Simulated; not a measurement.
# H8Na2Ga2, r2SCAN: a self-consistent calculation at fixed positions

Program: an electronic-structure code (development build), plane waves with its own PAW datasets. The cell is strained, with displaced atoms. It was generated, and needn't be a real material.

## Input

Lengths are in Å, energies in eV and positions fractional. Keys for the starting density, mixing and convergence are left out.

```yaml
crystal:
  lattice:
    - [3.354216, 3.16947, 0.107877]
    - [3.42308, -3.244375, 0.041853]
    - [-0.150193, -0.072038, -7.078225]
  atoms:
    - { symbol: H, position: [0.207219, 0.206526, 0.751961] }
    - { symbol: H, position: [0.803691, 0.813639, 0.26521] }
    - { symbol: H, position: [0.208947, 0.177266, 0.25949] }
    - { symbol: H, position: [0.823242, 0.831302, 0.744604] }
    - { symbol: H, position: [0.693663, 0.287812, 0.582431] }
    - { symbol: H, position: [0.284656, 0.690179, 0.066272] }
    - { symbol: H, position: [0.310833, 0.677706, 0.417751] }
    - { symbol: H, position: [0.692021, 0.285573, 0.923899] }
    - { symbol: Na, position: [0.357796, 0.647017, 0.767876] }
    - { symbol: Na, position: [0.666574, 0.361805, 0.244449] }
    - { symbol: Ga, position: [0.835673, 0.158721, 0.759878] }
    - { symbol: Ga, position: [0.158877, 0.837333, 0.232914] }
kpoints:
  mp_grid: { grid: [4, 4, 3], shift: [0.5, 0.5, 0.5] }
magnetization:
  spin_polarized: false
scf:
  occupations: { method: fermi_dirac, width: 0.0173 }
  lower_state_search: "off"
hamiltonian:
  pseudopotentials: { kind: paw }
  xc: r2scan
basis:
  ecutwfc: 500
```

## Result

- Free energy: -10686.7644 eV per cell, -890.5637 eV per atom (its zero depends on the PAW datasets)
- Energy extrapolated to zero smearing: -10686.7644 eV per cell
- Valence electrons: 52
- k-points at the start of the run: 24
- Spin: not polarised

Electrons near each atom are the smooth valence density's integral over a sphere (radii in Å: H 0.66, Na 1.40, Ga 1.40). The spheres may overlap, only waves up to 11 Å⁻¹ are summed, and the values aren't ionic charges.

| Atom | Electrons |
|---|---|
| H 1 | 0.65 |
| H 2 | 0.66 |
| H 3 | 0.67 |
| H 4 | 0.71 |
| H 5 | 0.72 |
| H 6 | 0.74 |
| H 7 | 0.68 |
| H 8 | 0.75 |
| Na 9 | 8.21 |
| Na 10 | 8.21 |
| Ga 11 | 12.69 |
| Ga 12 | 12.53 |

Long-wave Fourier components of the smooth valence density, as the integral over the cell of the density times exp(-iG·r), in electrons:

| h k l | d, Å | Re | Im |
|---|---|---|---|
| 0 0 1 | 7.072 | 3.07 | 0.07 |
| 0 1 0 | 4.709 | 2.40 | 0.22 |
| 1 0 0 | 4.604 | 2.91 | 0.72 |
| 0 1 -1 | 3.946 | -7.43 | 0.19 |
| 1 0 -1 | 3.940 | 7.29 | 0.18 |
| 0 1 1 | 3.893 | 7.86 | 1.46 |
| 1 0 1 | 3.782 | -6.46 | -1.99 |
| 0 0 2 | 3.536 | -34.6 | 0.50 |
| 1 1 0 | 3.386 | 33.8 | -0.22 |
| 1 -1 0 | 3.206 | -11.5 | 0.24 |
| 1 1 -1 | 3.107 | 4.01 | -0.18 |
| 1 1 1 | 3.003 | 1.31 | 0.20 |
| 1 -1 -1 | 2.943 | 26.8 | -0.43 |
| 1 -1 1 | 2.897 | -28.9 | 0.50 |

This state isn't known to be the ground state.
